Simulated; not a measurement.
# MoAu4, r2SCAN: a self-consistent calculation at fixed positions

Program: an electronic-structure code (development build), plane waves with its own PAW datasets. The cell is a known structure type with other elements put in, at an estimated volume. It was generated, and needn't be a real material.

## Input

Lengths are in Å, energies in eV and positions fractional. Keys for the starting density, mixing and convergence are left out.

```yaml
crystal:
  lattice:
    - [4.35069, 0.0, 0.0]
    - [0.0, 4.35069, 0.0]
    - [0.0, 0.0, 4.35069]
  atoms:
    - { symbol: Mo, position: [0.0, 0.0, 0.0] }
    - { symbol: Au, position: [0.5, 0.5, 0.5] }
    - { symbol: Au, position: [0.0, 0.5, 0.5] }
    - { symbol: Au, position: [0.5, 0.0, 0.5] }
    - { symbol: Au, position: [0.5, 0.5, 0.0] }
kpoints:
  mp_grid: { grid: [4, 4, 4], shift: [0.0, 0.0, 0.0] }
magnetization:
  spin_polarized: false
scf:
  occupations: { method: fermi_dirac }
  lower_state_search: "off"
hamiltonian:
  pseudopotentials: { kind: paw }
  xc: r2scan
basis:
  ecutwfc: 500
```

## Result

- Free energy: -57605.2400 eV per cell, -11521.0480 eV per atom (its zero depends on the PAW datasets)
- Energy extrapolated to zero smearing: -57605.1436 eV per cell
- Valence electrons: 90
- k-points at the start of the run: 10
- Spin: not polarised

Electrons near each atom are the smooth valence density's integral over a sphere (radii in Å: Mo 1.40, Au 1.40). The spheres may overlap, only waves up to 11 Å⁻¹ are summed, and the values aren't ionic charges.

| Atom | Electrons |
|---|---|
| Mo 1 | 12.16 |
| Au 2 | 20.43 |
| Au 3 | 18.76 |
| Au 4 | 18.76 |
| Au 5 | 18.76 |

Long-wave Fourier components of the smooth valence density, as its integral over the cell times exp(-iG·r), in electrons:

| h k l | d, Å | Re | Im |
|---|---|---|---|
| 0 0 1 | 4.351 | -19.5 | 0.00 |
| 0 1 0 | 4.351 | -19.5 | 0.00 |
| 1 0 0 | 4.351 | -19.5 | 0.00 |
| 0 1 1 | 3.076 | 7.76 | 0.00 |
| 0 1 -1 | 3.076 | 7.76 | 0.00 |
| 1 0 1 | 3.076 | 7.76 | 0.00 |
| 1 0 -1 | 3.076 | 7.76 | 0.00 |
| 1 1 0 | 3.076 | 7.76 | 0.00 |
| 1 -1 0 | 3.076 | 7.76 | 0.00 |
| 1 1 1 | 2.512 | 25.7 | 0.00 |
| 1 1 -1 | 2.512 | 25.7 | 0.00 |
| 1 -1 1 | 2.512 | 25.7 | 0.00 |
| 1 -1 -1 | 2.512 | 25.7 | 0.00 |
| 0 0 2 | 2.175 | 37.4 | 0.00 |

This state isn't known to be the ground state.
